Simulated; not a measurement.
# Ba2CaOsGe6, r2SCAN: a self-consistent calculation at fixed positions

Program: an electronic-structure code (development build), plane waves with its own PAW datasets. The cell is a known structure type with other elements put in, at an estimated volume. It was generated, and needn't be a real material.

## Input

Lengths are in Å, energies in eV and positions fractional. Keys for the starting density, mixing and convergence are left out.

```yaml
crystal:
  lattice:
    - [0.0, 4.578357, 4.578357]
    - [4.578357, 0.0, 4.578357]
    - [4.578357, 4.578357, 0.0]
  atoms:
    - { symbol: Ba, position: [0.25, 0.25, 0.25] }
    - { symbol: Ba, position: [0.75, 0.75, 0.75] }
    - { symbol: Ca, position: [0.5, 0.5, 0.5] }
    - { symbol: Os, position: [0.0, 0.0, 0.0] }
    - { symbol: Ge, position: [0.767, 0.233, 0.233] }
    - { symbol: Ge, position: [0.233, 0.767, 0.233] }
    - { symbol: Ge, position: [0.233, 0.767, 0.767] }
    - { symbol: Ge, position: [0.767, 0.233, 0.767] }
    - { symbol: Ge, position: [0.233, 0.233, 0.767] }
    - { symbol: Ge, position: [0.767, 0.767, 0.233] }
kpoints:
  mp_grid: { grid: [4, 4, 4], shift: [0.0, 0.0, 0.0] }
magnetization:
  spin_polarized: false
scf:
  occupations: { method: tetrahedron }
  lower_state_search: "off"
hamiltonian:
  pseudopotentials: { kind: paw }
  xc: r2scan
basis:
  ecutwfc: 500
```

## Result

- Free energy: -50958.3518 eV per cell, -5095.8352 eV per atom (its zero depends on the PAW datasets)
- Valence electrons: 130
- k-points at the start of the run: 8
- Spin: not polarised

Electrons near each atom are the smooth valence density's integral over a sphere (radii in Å: Ba 1.40, Ca 1.40, Os 1.40, Ge 1.40). The spheres may overlap, only waves up to 11 Å⁻¹ are summed, and the values aren't ionic charges.

| Atom | Electrons |
|---|---|
| Ba 1 | 7.57 |
| Ba 2 | 7.57 |
| Ca 3 | 9.45 |
| Os 4 | 16.68 |
| Ge 5 | 13.48 |
| Ge 6 | 13.48 |
| Ge 7 | 13.48 |
| Ge 8 | 13.48 |
| Ge 9 | 13.48 |
| Ge 10 | 13.48 |

Long-wave Fourier components of the smooth valence density, as its integral over the cell times exp(-iG·r), in electrons:

| h k l | d, Å | Re | Im |
|---|---|---|---|
| 0 0 1 | 5.287 | 12.8 | 0.00 |
| 0 1 0 | 5.287 | 12.8 | 0.00 |
| 1 0 0 | 5.287 | 12.8 | 0.00 |
| 1 1 1 | 5.287 | 12.8 | 0.00 |
| 0 1 1 | 4.578 | 32.0 | 0.00 |
| 1 0 1 | 4.578 | 32.0 | 0.00 |
| 1 1 0 | 4.578 | 32.0 | 0.00 |
| 0 1 -1 | 3.237 | 4.52 | 0.00 |
| 1 0 -1 | 3.237 | 4.52 | 0.00 |
| 1 1 2 | 3.237 | 4.52 | 0.00 |
| 1 -1 0 | 3.237 | 4.52 | 0.00 |
| 1 2 1 | 3.237 | 4.52 | 0.00 |
| 2 1 1 | 3.237 | 4.52 | 0.00 |
| 0 1 2 | 2.761 | 1.39 | 0.00 |

This state isn't known to be the ground state.
